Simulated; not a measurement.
# BSb, a composed functional: a self-consistent calculation at fixed positions

Program: an electronic-structure code (development build), plane waves with its own PAW datasets. The cell is a known structure type with other elements put in, at an estimated volume, with no exact symmetry. It was generated, and needn't be a real material.

## Input

Lengths are in Å, energies in eV and positions fractional. Keys for the starting density, mixing and convergence are left out.

```yaml
crystal:
  lattice:
    - [-0.09385578, 2.52562813, 2.58849236]
    - [2.54208029, 0.0373129, 2.45732468]
    - [2.66062936, 2.51300952, -0.08123617]
  atoms:
    - { symbol: B, position: [0.076547, 0.081889, 0.968794] }
    - { symbol: Sb, position: [0.186701, 0.351891, 0.198029] }
kpoints:
  mp_grid: { grid: [6, 6, 6], shift: [0.0, 0.0, 0.5] }
magnetization:
  spin_polarized: false
scf:
  occupations: { method: gaussian, width: 0.011 }
  lower_state_search: "off"
hamiltonian:
  pseudopotentials: { kind: paw }
  xc: { exchange: { b88: 0.58, rpbe: 0.42 }, correlation: pbe }
basis:
  ecutwfc: 420
```

## Result

- Free energy: -6653.7686 eV per cell, -3326.8843 eV per atom (its zero depends on the PAW datasets)
- Energy extrapolated to zero smearing: -6653.7686 eV per cell
- Valence electrons: 18
- k-points at the start of the run: 108
- Spin: not polarised

Electrons near each atom are the smooth valence density's integral over a sphere (radii in Å: B 1.15, Sb 1.40). The spheres may overlap, only waves up to 11 Å⁻¹ are summed, and the values aren't ionic charges.

| Atom | Electrons |
|---|---|
| B 1 | 3.27 |
| Sb 2 | 13.65 |

Long-wave Fourier components of the smooth valence density, as the integral over the cell of the density times exp(-iG·r), in electrons:

| h k l | d, Å | Re | Im |
|---|---|---|---|
| 1 0 0 | 3.053 | 4.81 | -8.98 |
| 0 0 1 | 3.032 | 4.37 | -8.19 |
| 1 1 1 | 2.915 | 0.32 | 7.57 |
| 0 1 0 | 2.857 | -3.87 | -7.53 |
| 0 1 1 | 2.642 | -6.43 | 2.07 |
| 1 1 0 | 2.557 | -6.89 | 0.94 |
| 1 0 1 | 2.500 | -4.67 | -5.31 |
| 1 0 -1 | 1.917 | 5.95 | 0.13 |
| 1 1 2 | 1.826 | 4.92 | 1.87 |
| 1 -1 0 | 1.806 | 2.95 | 4.47 |
| 2 1 1 | 1.806 | 4.62 | 2.11 |
| 0 1 -1 | 1.770 | 3.05 | -4.28 |
| 1 2 1 | 1.767 | 4.18 | -2.75 |
| 0 1 2 | 1.619 | 0.03 | 4.33 |

This state isn't known to be the ground state.
